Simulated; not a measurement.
# Nd2Bi4O8Br2Au, a composed functional: a self-consistent calculation at fixed positions

Program: an electronic-structure code (development build), plane waves with its own PAW datasets. The cell is a crystal's, with a point defect. It was generated, and needn't be a real material.

## Input

Lengths are in Å, energies in eV and positions fractional. Keys for the starting density, mixing and convergence are left out.

```yaml
crystal:
  lattice:
    - [7.714422, -0.113077, -0.170151]
    - [-0.056539, 3.988413, 0.017874]
    - [-0.199697, 0.041955, 9.692805]
  atoms:
    - { symbol: Nd, position: [0.992256, 0.996977, 0.009329], spin: 3.0 }
    - { symbol: Nd, position: [0.496198, 0.009305, 0.004994], spin: 3.0 }
    - { symbol: Bi, position: [0.241891, 0.456595, 0.737985], spin: 0.0 }
    - { symbol: Bi, position: [0.742313, 0.496839, 0.745945], spin: 0.0 }
    - { symbol: Bi, position: [0.247211, 0.509454, 0.275065], spin: 0.0 }
    - { symbol: Bi, position: [0.749975, 0.48022, 0.276383], spin: 0.0 }
    - { symbol: O, position: [0.252317, 0.97216, 0.842866], spin: 0.0 }
    - { symbol: O, position: [0.75644, 0.027653, 0.821465], spin: 0.0 }
    - { symbol: O, position: [0.028965, 0.486156, 0.841301], spin: 0.0 }
    - { symbol: O, position: [0.530598, 0.510774, 0.845389], spin: 0.0 }
    - { symbol: O, position: [0.221151, 0.966944, 0.16307], spin: 0.0 }
    - { symbol: O, position: [0.746098, 0.003479, 0.15806], spin: 0.0 }
    - { symbol: O, position: [0.003274, 0.529097, 0.158415], spin: 0.0 }
    - { symbol: O, position: [0.509168, 0.489881, 0.159267], spin: 0.0 }
    - { symbol: Br, position: [0.005484, 0.999293, 0.486543], spin: 0.0 }
    - { symbol: Br, position: [0.482632, 0.063726, 0.490967], spin: 0.0 }
    - { symbol: Au, position: [0.587922, 0.543987, 0.508805], spin: 0.0 }
kpoints:
  mp_grid: { grid: [3, 5, 2], shift: [0.0, 0.0, 0.0] }
magnetization:
  spin_polarized: true
scf:
  occupations: { method: fermi_dirac }
hamiltonian:
  pseudopotentials: { kind: paw }
  xc:
    exchange: { pbe: { weight: 1.0, kappa: 0.74, mu: 0.1713 } }
    correlation: lda
basis:
  ecutwfc: 420
```

## Result

- Free energy: -87653.0870 eV per cell, -5156.0639 eV per atom (its zero depends on the PAW datasets)
- Energy extrapolated to zero smearing: -87652.9896 eV per cell
- Valence electrons: 169
- k-points at the start of the run: 16
- Spin: collinear
- Total spin moment of the cell: about 6.4 μB

Electrons near each atom are the smooth valence density's integral over a sphere (radii in Å: Nd 1.40, Bi 1.40, O 0.95, Br 1.40, Au 1.40). The spheres may overlap, only waves up to 11 Å⁻¹ are summed, and the values aren't ionic charges. The spin moments are the program's own, from other spheres that don't overlap.

| Atom | Electrons | Spin moment, μB |
|---|---|---|
| Nd 1 | 11.58 | 2.97 |
| Nd 2 | 11.54 | 3.06 |
| Bi 3 | 12.93 | 0.00 |
| Bi 4 | 13.27 | 0.00 |
| Bi 5 | 12.78 | 0.00 |
| Bi 6 | 12.84 | 0.00 |
| O 7 | 5.70 | -0.01 |
| O 8 | 5.76 | -0.01 |
| O 9 | 5.76 | -0.01 |
| O 10 | 5.79 | -0.01 |
| O 11 | 5.72 | -0.02 |
| O 12 | 5.70 | -0.02 |
| O 13 | 5.72 | -0.01 |
| O 14 | 5.71 | -0.01 |
| Br 15 | 6.10 | 0.00 |
| Br 16 | 7.06 | 0.00 |
| Au 17 | 18.68 | 0.00 |

Long-wave Fourier components of the smooth valence density, as its integral over the cell times exp(-iG·r), in electrons:

| h k l | d, Å | Re | Im |
|---|---|---|---|
| 0 0 1 | 9.686 | 13.8 | -0.55 |
| 1 0 0 | 7.707 | -13.4 | 8.97 |
| 1 0 -1 | 6.160 | 15.2 | -5.50 |
| 1 0 1 | 5.910 | 13.4 | -9.35 |
| 0 0 2 | 4.843 | -17.3 | 2.28 |
| 1 0 -2 | 4.181 | -14.0 | 5.72 |
| 1 0 2 | 4.024 | -12.0 | 6.39 |
| 0 1 0 | 3.987 | -27.4 | -0.12 |
| 2 0 0 | 3.853 | -7.68 | -18.9 |
| 0 1 1 | 3.697 | 28.8 | -3.16 |
| 0 1 -1 | 3.677 | 22.3 | 0.39 |
| 2 0 -1 | 3.634 | 4.91 | 11.7 |
| 1 -1 0 | 3.583 | 12.2 | -6.95 |
| 2 0 1 | 3.529 | 9.60 | 7.10 |

This state isn't known to be the ground state. An open f shell has many self-consistent states, and a run often ends in a higher one.
